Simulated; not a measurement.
# LiGeNi2, PBE: a self-consistent calculation at fixed positions

Program: an electronic-structure code (development build), plane waves with its own PAW datasets. The cell is a known structure type with other elements put in, then strained and with its atoms displaced. It was generated, and needn't be a real material.

## Input

Lengths are in Å, energies in eV and positions fractional. Keys for the starting density, mixing and convergence are left out.

```yaml
crystal:
  lattice:
    - [-0.132928, 3.05997, 2.925502]
    - [2.845169, 0.041681, 2.750893]
    - [2.910475, 2.950668, -0.023625]
  atoms:
    - { symbol: Li, position: [0.517591, 0.466927, 0.520042] }
    - { symbol: Ge, position: [0.992402, 0.951112, 0.04723] }
    - { symbol: Ni, position: [0.281697, 0.291813, 0.199863] }
    - { symbol: Ni, position: [0.799251, 0.725888, 0.739931] }
kpoints:
  mp_grid: { grid: [5, 6, 5], shift: [0.0, 0.5, 0.0] }
magnetization:
  spin_polarized: false
scf:
  occupations: { method: fermi_dirac, width: 0.0656 }
  lower_state_search: "off"
hamiltonian:
  pseudopotentials: { kind: paw }
  xc: pbe
basis:
  ecutwfc: 420
```

## Result

- Free energy: -16179.9616 eV per cell, -4044.9904 eV per atom (its zero depends on the PAW datasets)
- Energy extrapolated to zero smearing: -16179.9408 eV per cell
- Valence electrons: 53
- k-points at the start of the run: 75
- Spin: not polarised

Electrons near each atom are the smooth valence density's integral over a sphere (radii in Å: Li 1.40, Ge 1.40, Ni 1.38). The spheres may overlap, only waves up to 11 Å⁻¹ are summed, and the values aren't ionic charges.

| Atom | Electrons |
|---|---|
| Li 1 | 3.27 |
| Ge 2 | 13.25 |
| Ni 3 | 17.69 |
| Ni 4 | 17.66 |

Long-wave Fourier components of the smooth valence density, as the integral over the cell of the density times exp(-iG·r), in electrons:

| h k l | d, Å | Re | Im |
|---|---|---|---|
| 1 0 0 | 3.539 | 10.0 | 0.32 |
| 0 0 1 | 3.369 | 11.4 | -2.06 |
| 1 1 1 | 3.329 | 8.93 | 0.56 |
| 0 1 0 | 3.263 | 1.81 | 2.98 |
| 1 0 1 | 2.981 | -15.5 | -1.11 |
| 0 1 1 | 2.939 | -15.2 | -3.33 |
| 1 1 0 | 2.842 | -14.3 | 11.5 |
| 1 0 -1 | 2.116 | 28.4 | -6.79 |
| 1 -1 0 | 2.114 | 29.5 | -6.58 |
| 2 1 1 | 2.111 | 29.4 | -7.42 |
| 1 1 2 | 2.072 | 30.1 | -0.53 |
| 0 1 -1 | 2.007 | 26.6 | -0.20 |
| 1 2 1 | 1.977 | 28.0 | -0.72 |
| 2 0 1 | 1.836 | 0.94 | 0.56 |

This state isn't known to be the ground state. Spin polarisation was switched off, and a magnetic state may lie much lower.
